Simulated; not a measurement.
# Cu2C2Se6, r2SCAN +U: a self-consistent calculation at fixed positions

Program: an electronic-structure code (development build), plane waves with its own PAW datasets. The cell is a known structure type with other elements put in, at an estimated volume. It was generated, and needn't be a real material.

## Input

Lengths are in Å, energies in eV and positions fractional. Keys for the starting density, mixing and convergence are left out.

```yaml
crystal:
  lattice:
    - [6.294724, 0.0, 0.0]
    - [-3.147362, 5.451394, 0.0]
    - [0.0, -3.634258, 6.772472]
  atoms:
    - { symbol: Cu, position: [0.0, 0.0, 0.0] }
    - { symbol: Cu, position: [0.5, 0.0, 0.5] }
    - { symbol: C, position: [0.25, 0.5, 0.75] }
    - { symbol: C, position: [0.75, 0.5, 0.25] }
    - { symbol: Se, position: [0.5181, 0.5, 0.75] }
    - { symbol: Se, position: [0.25, 0.7681, 0.75] }
    - { symbol: Se, position: [0.9819, 0.2319, 0.75] }
    - { symbol: Se, position: [0.4819, 0.5, 0.25] }
    - { symbol: Se, position: [0.75, 0.2319, 0.25] }
    - { symbol: Se, position: [0.0181, 0.7681, 0.25] }
kpoints:
  mp_grid: { grid: [4, 4, 3], shift: [0.0, 0.5, 0.5] }
magnetization:
  spin_polarized: false
scf:
  occupations: { method: fermi_dirac }
  lower_state_search: "off"
hamiltonian:
  pseudopotentials: { kind: paw }
  xc: r2scan
  hubbard:
    projectors: all-electron-ortho-atomic
    sites: [{ species: Cu, l: d, u_eff: 5.8 }]
basis:
  ecutwfc: 500
```

## Result

- Free energy: -46626.0250 eV per cell, -4662.6025 eV per atom (its zero depends on the PAW datasets)
- Energy extrapolated to zero smearing: -46625.9660 eV per cell
- Valence electrons: 142
- k-points at the start of the run: 16
- Spin: not polarised

Electrons near each atom are the smooth valence density's integral over a sphere (radii in Å: Cu 1.40, C 1.06, Se 1.40). The spheres may overlap, only waves up to 11 Å⁻¹ are summed, and the values aren't ionic charges.

| Atom | Electrons |
|---|---|
| Cu 1 | 18.00 |
| Cu 2 | 18.00 |
| C 3 | 4.73 |
| C 4 | 4.73 |
| Se 5 | 15.40 |
| Se 6 | 15.40 |
| Se 7 | 15.40 |
| Se 8 | 15.40 |
| Se 9 | 15.40 |
| Se 10 | 15.40 |

Eigenvalues of the Hubbard occupation matrices (for one spin):

- Cu 1 3d: 0.98 0.98 1.00 1.00 1.00
- Cu 2 3d: 0.98 0.98 1.00 1.00 1.00

Long-wave Fourier components of the smooth valence density, as its integral over the cell times exp(-iG·r), in electrons:

| h k l | d, Å | Re | Im |
|---|---|---|---|
| 1 0 -1 | 4.803 | 6.63 | 0.00 |
| 1 -1 1 | 4.803 | 6.63 | 0.00 |
| 0 1 0 | 4.803 | 6.63 | 0.00 |
| 1 0 1 | 3.716 | 55.9 | 0.00 |
| 1 -1 -1 | 3.716 | 55.9 | 0.00 |
| 0 1 -2 | 3.716 | 55.9 | 0.00 |
| 0 0 2 | 3.386 | -44.1 | 0.00 |
| 2 -1 0 | 3.147 | 7.72 | 0.00 |
| 1 1 -1 | 3.147 | 7.72 | 0.00 |
| 1 -2 1 | 3.147 | 7.72 | 0.00 |
| 2 -1 1 | 2.854 | -46.5 | 0.00 |
| 2 -1 -1 | 2.854 | 46.5 | 0.00 |
| 1 1 0 | 2.854 | 46.5 | 0.00 |
| 1 1 -2 | 2.854 | -46.5 | 0.00 |

This state isn't known to be the ground state.
